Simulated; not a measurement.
# KGd2CoO5, r2SCAN: a self-consistent calculation at fixed positions

Program: an electronic-structure code (development build), plane waves with its own PAW datasets. The cell is a known structure type with other elements put in, at an estimated volume. It was generated, and needn't be a real material.

## Input

Lengths are in Å, energies in eV and positions fractional. Keys for the starting density, mixing and convergence are left out.

```yaml
crystal:
  lattice:
    - [0.0, 5.949574, 0.0]
    - [3.827627, 0.0, 0.0]
    - [1.913813, 2.974787, -5.898809]
  atoms:
    - { symbol: K, position: [0.0, 0.0, 0.0] }
    - { symbol: Gd, position: [0.7033, 0.2033, 0.5934] }
    - { symbol: Gd, position: [0.2967, 0.7967, 0.4066] }
    - { symbol: Co, position: [0.5, 0.5, 0.0] }
    - { symbol: O, position: [0.5, 0.0, 0.0] }
    - { symbol: O, position: [0.109, 0.351, 0.298] }
    - { symbol: O, position: [0.593, 0.351, 0.298] }
    - { symbol: O, position: [0.891, 0.649, 0.702] }
    - { symbol: O, position: [0.407, 0.649, 0.702] }
kpoints:
  mp_grid: { grid: [4, 5, 3], shift: [0.5, 0.5, 0.0] }
magnetization:
  spin_polarized: false
scf:
  occupations: { method: fermi_dirac }
hamiltonian:
  pseudopotentials: { kind: paw }
  xc: r2scan
basis:
  ecutwfc: 500
```

## Result

- Free energy: -28201.6277 eV per cell, -3133.5142 eV per atom (its zero depends on the PAW datasets)
- Energy extrapolated to zero smearing: -28201.4670 eV per cell
- Valence electrons: 92
- k-points at the start of the run: 30 (the crystal's symmetry wasn't imposed)
- Spin: not polarised

Electrons near each atom are the smooth valence density's integral over a sphere (radii in Å: K 1.40, Gd 1.40, Co 1.39, O 0.95). The spheres may overlap, only waves up to 11 Å⁻¹ are summed, and the values aren't ionic charges.

| Atom | Electrons |
|---|---|
| K 1 | 7.83 |
| Gd 2 | 15.77 |
| Gd 3 | 15.77 |
| Co 4 | 16.62 |
| O 5 | 5.73 |
| O 6 | 5.61 |
| O 7 | 5.61 |
| O 8 | 5.61 |
| O 9 | 5.61 |

Long-wave Fourier components of the smooth valence density, as its integral over the cell times exp(-iG·r), in electrons:

| h k l | d, Å | Re | Im |
|---|---|---|---|
| 0 0 1 | 5.899 | -3.33 | 0.00 |
| 1 0 0 | 5.312 | -22.5 | 0.00 |
| 1 0 1 | 5.312 | -22.5 | 0.00 |
| 0 1 0 | 3.641 | -7.60 | 0.00 |
| 0 1 1 | 3.641 | -7.60 | 0.00 |
| 1 0 2 | 3.281 | 6.07 | 0.00 |
| 1 0 -1 | 3.281 | 6.07 | 0.00 |
| 1 1 1 | 3.219 | -7.84 | -0.01 |
| 1 -1 0 | 3.219 | -7.84 | 0.01 |
| 2 0 1 | 2.975 | 24.6 | 0.00 |
| 0 0 2 | 2.949 | 14.9 | 0.00 |
| 1 1 0 | 2.826 | 28.7 | 0.01 |
| 1 -1 1 | 2.826 | 28.7 | -0.01 |
| 1 1 2 | 2.826 | 28.7 | 0.01 |

This state isn't known to be the ground state.
